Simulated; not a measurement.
# Ge4Zr2, PBE: a self-consistent calculation at fixed positions

Program: an electronic-structure code (development build), plane waves with its own PAW datasets. The cell is strained, with displaced atoms. It was generated, and needn't be a real material.

## Input

Lengths are in Å, energies in eV and positions fractional. Keys for the starting density, mixing and convergence are left out.

```yaml
crystal:
  lattice:
    - [3.832899, -0.066119, -0.031714]
    - [2.047098, -7.125537, -0.186656]
    - [0.031473, -0.085784, -3.608844]
  atoms:
    - { symbol: Ge, position: [0.729163, 0.482257, 0.729011] }
    - { symbol: Ge, position: [0.237162, 0.49111, 0.292691] }
    - { symbol: Zr, position: [0.097046, 0.801627, 0.751767] }
    - { symbol: Zr, position: [0.915713, 0.219789, 0.267245] }
    - { symbol: Ge, position: [0.442983, 0.126127, 0.702169] }
    - { symbol: Ge, position: [0.519324, 0.886199, 0.237946] }
kpoints:
  mp_grid: { grid: [5, 3, 5], shift: [0.0, 0.5, 0.5] }
magnetization:
  spin_polarized: false
scf:
  occupations: { method: fermi_dirac, width: 0.1011 }
  lower_state_search: "off"
hamiltonian:
  pseudopotentials: { kind: paw }
  xc: pbe
basis:
  ecutwfc: 420
```

## Result

- Free energy: -25549.4857 eV per cell, -4258.2476 eV per atom (its zero depends on the PAW datasets)
- Energy extrapolated to zero smearing: -25549.4559 eV per cell
- Valence electrons: 80
- k-points at the start of the run: 38
- Spin: not polarised

Electrons near each atom are the smooth valence density's integral over a sphere (radii in Å: Ge 1.40, Zr 1.40). The spheres may overlap, only waves up to 11 Å⁻¹ are summed, and the values aren't ionic charges.

| Atom | Electrons |
|---|---|
| Ge 1 | 13.34 |
| Ge 2 | 13.29 |
| Zr 3 | 10.25 |
| Zr 4 | 10.54 |
| Ge 5 | 13.45 |
| Ge 6 | 13.39 |

Long-wave Fourier components of the smooth valence density, as its integral over the cell times exp(-iG·r), in electrons:

| h k l | d, Å | Re | Im |
|---|---|---|---|
| 0 1 0 | 7.083 | -1.66 | -3.25 |
| 1 1 0 | 3.731 | -6.74 | -2.54 |
| 1 0 0 | 3.666 | -8.87 | -3.00 |
| 0 0 1 | 3.605 | -7.31 | -0.18 |
| 0 2 0 | 3.542 | 9.79 | 5.07 |
| 0 1 1 | 3.276 | 3.88 | 3.55 |
| 0 1 -1 | 3.153 | 0.53 | 3.86 |
| 1 2 0 | 3.027 | -12.9 | 0.33 |
| 1 -1 0 | 2.925 | -13.9 | -1.68 |
| 1 1 1 | 2.629 | 3.38 | 1.43 |
| 0 2 1 | 2.589 | 8.64 | 2.39 |
| 1 0 1 | 2.574 | -6.60 | 0.67 |
| 1 0 -1 | 2.567 | 9.23 | 3.10 |
| 1 1 -1 | 2.557 | -0.43 | -5.81 |

This state isn't known to be the ground state.
